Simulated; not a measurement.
# Lu4Zn4, a composed functional: a self-consistent calculation at fixed positions

Program: an electronic-structure code (development build), plane waves with its own PAW datasets. The cell is disordered. It was generated, and needn't be a real material.

## Input

Lengths are in Å, energies in eV and positions fractional. Keys for the starting density, mixing and convergence are left out.

```yaml
crystal:
  lattice:
    - [5.310812, 0.188125, -1.333678]
    - [-0.990675, 6.59898, -1.302104]
    - [0.401703, -0.272146, 5.362743]
  atoms:
    - { symbol: Lu, position: [0.366573, 0.277986, 0.629498] }
    - { symbol: Lu, position: [0.883622, 0.575722, 0.766241] }
    - { symbol: Lu, position: [0.768293, 0.291775, 0.167328] }
    - { symbol: Lu, position: [0.335532, 0.921458, 0.09071] }
    - { symbol: Zn, position: [0.560236, 0.841509, 0.571686] }
    - { symbol: Zn, position: [0.102841, 0.843823, 0.50975] }
    - { symbol: Zn, position: [0.33861, 0.514556, 0.159189] }
    - { symbol: Zn, position: [0.871749, 0.139794, 0.655217] }
kpoints:
  mp_grid: { grid: [4, 3, 4], shift: [0.5, 0.5, 0.0] }
magnetization:
  spin_polarized: false
scf:
  occupations: { method: fermi_dirac }
  lower_state_search: "off"
hamiltonian:
  pseudopotentials: { kind: paw }
  xc: { exchange: { slater: 0.7, rpw86: 0.3 }, correlation: lyp }
basis:
  ecutwfc: 420
```

## Result

- Free energy: -71081.8418 eV per cell, -8885.2302 eV per atom (its zero depends on the PAW datasets)
- Energy extrapolated to zero smearing: -71081.7305 eV per cell
- Valence electrons: 148
- k-points at the start of the run: 24
- Spin: not polarised

Electrons near each atom are the smooth valence density's integral over a sphere (radii in Å: Lu 1.40, Zn 1.40). The spheres may overlap, only waves up to 11 Å⁻¹ are summed, and the values aren't ionic charges.

| Atom | Electrons |
|---|---|
| Lu 1 | 22.88 |
| Lu 2 | 22.89 |
| Lu 3 | 22.87 |
| Lu 4 | 22.86 |
| Zn 5 | 11.36 |
| Zn 6 | 11.36 |
| Zn 7 | 11.24 |
| Zn 8 | 11.47 |

Long-wave Fourier components of the smooth valence density, as its integral over the cell times exp(-iG·r), in electrons:

| h k l | d, Å | Re | Im |
|---|---|---|---|
| 0 1 0 | 6.542 | -1.89 | -12.2 |
| 1 0 0 | 5.365 | -6.67 | -2.54 |
| 0 0 1 | 5.114 | -3.99 | 11.8 |
| 0 1 -1 | 4.677 | -2.81 | 11.7 |
| 1 -1 0 | 4.391 | -26.8 | -24.7 |
| 1 0 -1 | 4.122 | 5.57 | -14.0 |
| 1 1 0 | 3.942 | 3.04 | -11.7 |
| 1 1 -1 | 3.712 | 23.6 | 17.6 |
| 0 1 1 | 3.592 | -9.22 | -6.73 |
| 1 0 1 | 3.388 | -10.7 | 14.9 |
| 1 -1 1 | 3.364 | -15.9 | 19.9 |
| 1 -1 -1 | 3.299 | -40.8 | -27.5 |
| 0 2 0 | 3.271 | -12.2 | 21.5 |
| 0 2 -1 | 3.163 | -2.21 | 4.08 |

This state isn't known to be the ground state.
